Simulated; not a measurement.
# La2Si2Se2, r2SCAN: a self-consistent calculation at fixed positions

Program: an electronic-structure code (development build), plane waves with its own PAW datasets. The cell is a known structure type with other elements put in, at an estimated volume. It was generated, and needn't be a real material.

## Input

Lengths are in Å, energies in eV and positions fractional. Keys for the starting density, mixing and convergence are left out.

```yaml
crystal:
  lattice:
    - [3.826759, 0.0, 0.0]
    - [0.0, 3.826759, 0.0]
    - [0.0, 0.0, 8.770974]
  atoms:
    - { symbol: La, position: [0.0, 0.5, 0.259] }
    - { symbol: La, position: [0.5, 0.0, 0.741] }
    - { symbol: Si, position: [0.0, 0.0, 0.0] }
    - { symbol: Si, position: [0.5, 0.5, 0.0] }
    - { symbol: Se, position: [0.0, 0.5, 0.615] }
    - { symbol: Se, position: [0.5, 0.0, 0.385] }
kpoints:
  mp_grid: { grid: [5, 5, 2], shift: [0.5, 0.5, 0.0] }
magnetization:
  spin_polarized: false
scf:
  occupations: { method: fermi_dirac }
  lower_state_search: "off"
hamiltonian:
  pseudopotentials: { kind: paw }
  xc: r2scan
basis:
  ecutwfc: 500
```

## Result

- Free energy: -24769.7145 eV per cell, -4128.2857 eV per atom (its zero depends on the PAW datasets)
- Energy extrapolated to zero smearing: -24769.6310 eV per cell
- Valence electrons: 62
- k-points at the start of the run: 12
- Spin: not polarised

Electrons near each atom are the smooth valence density's integral over a sphere (radii in Å: La 1.40, Si 1.40, Se 1.40). The spheres may overlap, only waves up to 11 Å⁻¹ are summed, and the values aren't ionic charges.

| Atom | Electrons |
|---|---|
| La 1 | 8.37 |
| La 2 | 8.37 |
| Si 3 | 3.34 |
| Si 4 | 3.34 |
| Se 5 | 15.22 |
| Se 6 | 15.22 |

Long-wave Fourier components of the smooth valence density, as its integral over the cell times exp(-iG·r), in electrons:

| h k l | d, Å | Re | Im |
|---|---|---|---|
| 0 0 1 | 8.771 | -17.0 | 0.00 |
| 0 0 2 | 4.386 | -5.36 | 0.00 |
| 0 1 1 | 3.507 | 0.00 | -5.74 |
| 0 1 -1 | 3.507 | 0.00 | 5.74 |
| 1 0 1 | 3.507 | 0.00 | 5.74 |
| 1 0 -1 | 3.507 | 0.00 | -5.74 |
| 0 0 3 | 2.924 | 15.3 | 0.00 |
| 0 1 2 | 2.883 | 0.00 | 20.3 |
| 0 1 -2 | 2.883 | 0.00 | -20.3 |
| 1 0 2 | 2.883 | 0.00 | -20.3 |
| 1 0 -2 | 2.883 | 0.00 | 20.3 |
| 1 1 0 | 2.706 | -25.4 | 0.00 |
| 1 -1 0 | 2.706 | -25.4 | 0.00 |
| 1 1 1 | 2.586 | 16.3 | 0.00 |

This state isn't known to be the ground state.
